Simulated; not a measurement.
# Ta2Se4Pb2, PBE: a self-consistent calculation at fixed positions

Program: an electronic-structure code (development build), plane waves with its own PAW datasets. The cell is a crystal's, with a point defect. It was generated, and needn't be a real material.

## Input

Lengths are in Å, energies in eV and positions fractional. Keys for the starting density, mixing and convergence are left out.

```yaml
crystal:
  lattice:
    - [4.862472, 2.931249, 0.024598]
    - [-1.648003, 2.978325, -0.151115]
    - [3.494034, -0.359942, 9.295546]
  atoms:
    - { symbol: Ta, position: [0.43428, 0.21014, 0.485508] }
    - { symbol: Se, position: [0.906477, 0.765882, 0.498419] }
    - { symbol: Se, position: [0.335912, 0.666544, 0.325536] }
    - { symbol: Ta, position: [0.865255, 0.104649, 0.296141] }
    - { symbol: Se, position: [0.180827, 0.803275, 0.682449] }
    - { symbol: Se, position: [0.631185, 0.368666, 0.694702] }
    - { symbol: Pb, position: [0.970787, 0.005905, 0.981434] }
    - { symbol: Pb, position: [0.516811, 0.445096, 0.987896] }
kpoints:
  mp_grid: { grid: [4, 6, 2], shift: [0.5, 0.0, 0.5] }
magnetization:
  spin_polarized: false
scf:
  occupations: { method: cold, width: 0.0299 }
  lower_state_search: "off"
hamiltonian:
  pseudopotentials: { kind: paw }
  xc: pbe
basis:
  ecutwfc: 420
```

## Result

- Free energy: -65550.2566 eV per cell, -8193.7821 eV per atom (its zero depends on the PAW datasets)
- Energy extrapolated to zero smearing: -65550.2569 eV per cell
- Valence electrons: 118
- k-points at the start of the run: 24
- Spin: not polarised

Electrons near each atom are the smooth valence density's integral over a sphere (radii in Å: Ta 1.40, Se 1.40, Pb 1.40). The spheres may overlap, only waves up to 11 Å⁻¹ are summed, and the values aren't ionic charges.

| Atom | Electrons |
|---|---|
| Ta 1 | 11.58 |
| Se 2 | 15.22 |
| Se 3 | 15.34 |
| Ta 4 | 11.18 |
| Se 5 | 15.15 |
| Se 6 | 15.12 |
| Pb 7 | 12.10 |
| Pb 8 | 12.03 |

Long-wave Fourier components of the smooth valence density, as the integral over the cell of the density times exp(-iG·r), in electrons:

| h k l | d, Å | Re | Im |
|---|---|---|---|
| 0 0 1 | 9.180 | -23.3 | 4.49 |
| 1 0 1 | 5.438 | -2.15 | 2.05 |
| 1 0 0 | 5.404 | -1.98 | 0.18 |
| 0 0 2 | 4.590 | 8.18 | 3.40 |
| 1 0 2 | 4.184 | 6.95 | 6.47 |
| 1 0 -1 | 4.138 | 1.59 | 5.79 |
| 0 1 -1 | 3.389 | -2.82 | -8.11 |
| 0 1 0 | 3.283 | -0.63 | 9.11 |
| 1 0 3 | 3.098 | -9.62 | -2.67 |
| 0 1 -2 | 3.085 | 6.65 | -2.80 |
| 1 0 -2 | 3.067 | 2.89 | 8.67 |
| 0 0 3 | 3.060 | 33.4 | -0.97 |
| 1 1 0 | 2.961 | 44.0 | 19.6 |
| 1 1 -1 | 2.879 | 7.80 | -18.3 |

This state isn't known to be the ground state.
